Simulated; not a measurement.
# ZrKS2, a composed functional: a self-consistent calculation at fixed positions

Program: an electronic-structure code (development build), plane waves with its own PAW datasets. The cell is a known structure type with other elements put in, at an estimated volume. It was generated, and needn't be a real material.

## Input

Lengths are in Å, energies in eV and positions fractional. Keys for the starting density, mixing and convergence are left out.

```yaml
crystal:
  lattice:
    - [3.896092, 0.0, 0.0]
    - [-1.948046, 3.374117, 0.0]
    - [0.0, -2.249408, 7.067014]
  atoms:
    - { symbol: Zr, position: [0.5, 0.0, 0.5] }
    - { symbol: K, position: [0.0, 0.0, 0.0] }
    - { symbol: S, position: [0.23444, 0.46888, 0.70332] }
    - { symbol: S, position: [0.76556, 0.53112, 0.29668] }
kpoints:
  mp_grid: { grid: [5, 6, 3], shift: [0.0, 0.0, 0.0] }
magnetization:
  spin_polarized: false
scf:
  occupations: { method: gaussian, width: 0.1487 }
  lower_state_search: "off"
hamiltonian:
  pseudopotentials: { kind: paw }
  xc: { exchange: { b88: 0.73, rpw86: 0.27 }, correlation: pbe }
basis:
  ecutwfc: 420
```

## Result

- Free energy: -7573.5807 eV per cell, -1893.3952 eV per atom (its zero depends on the PAW datasets)
- Energy extrapolated to zero smearing: -7573.5662 eV per cell
- Valence electrons: 33
- k-points at the start of the run: 46
- Spin: not polarised

Electrons near each atom are the smooth valence density's integral over a sphere (radii in Å: Zr 1.40, K 1.40, S 1.32). The spheres may overlap, only waves up to 11 Å⁻¹ are summed, and the values aren't ionic charges.

| Atom | Electrons |
|---|---|
| Zr 1 | 9.90 |
| K 2 | 7.90 |
| S 3 | 5.42 |
| S 4 | 5.42 |

Long-wave Fourier components of the smooth valence density, as its integral over the cell times exp(-iG·r), in electrons:

| h k l | d, Å | Re | Im |
|---|---|---|---|
| 0 0 1 | 7.067 | -5.44 | 0.00 |
| 0 0 2 | 3.534 | 6.93 | 0.00 |
| 0 1 -1 | 3.332 | -0.41 | 0.00 |
| 1 0 0 | 3.332 | -0.41 | 0.00 |
| 1 -1 0 | 3.332 | -0.41 | 0.00 |
| 0 1 0 | 3.215 | 5.82 | 0.00 |
| 1 0 -1 | 3.215 | 5.83 | 0.00 |
| 1 -1 1 | 3.215 | 5.82 | 0.00 |
| 0 1 -2 | 2.846 | 14.8 | 0.00 |
| 1 0 1 | 2.846 | 14.8 | 0.00 |
| 1 -1 -1 | 2.846 | 14.8 | 0.00 |
| 0 1 1 | 2.640 | 1.37 | 0.00 |
| 1 0 -2 | 2.640 | 1.37 | 0.00 |
| 1 -1 2 | 2.640 | 1.37 | 0.00 |

This state isn't known to be the ground state.
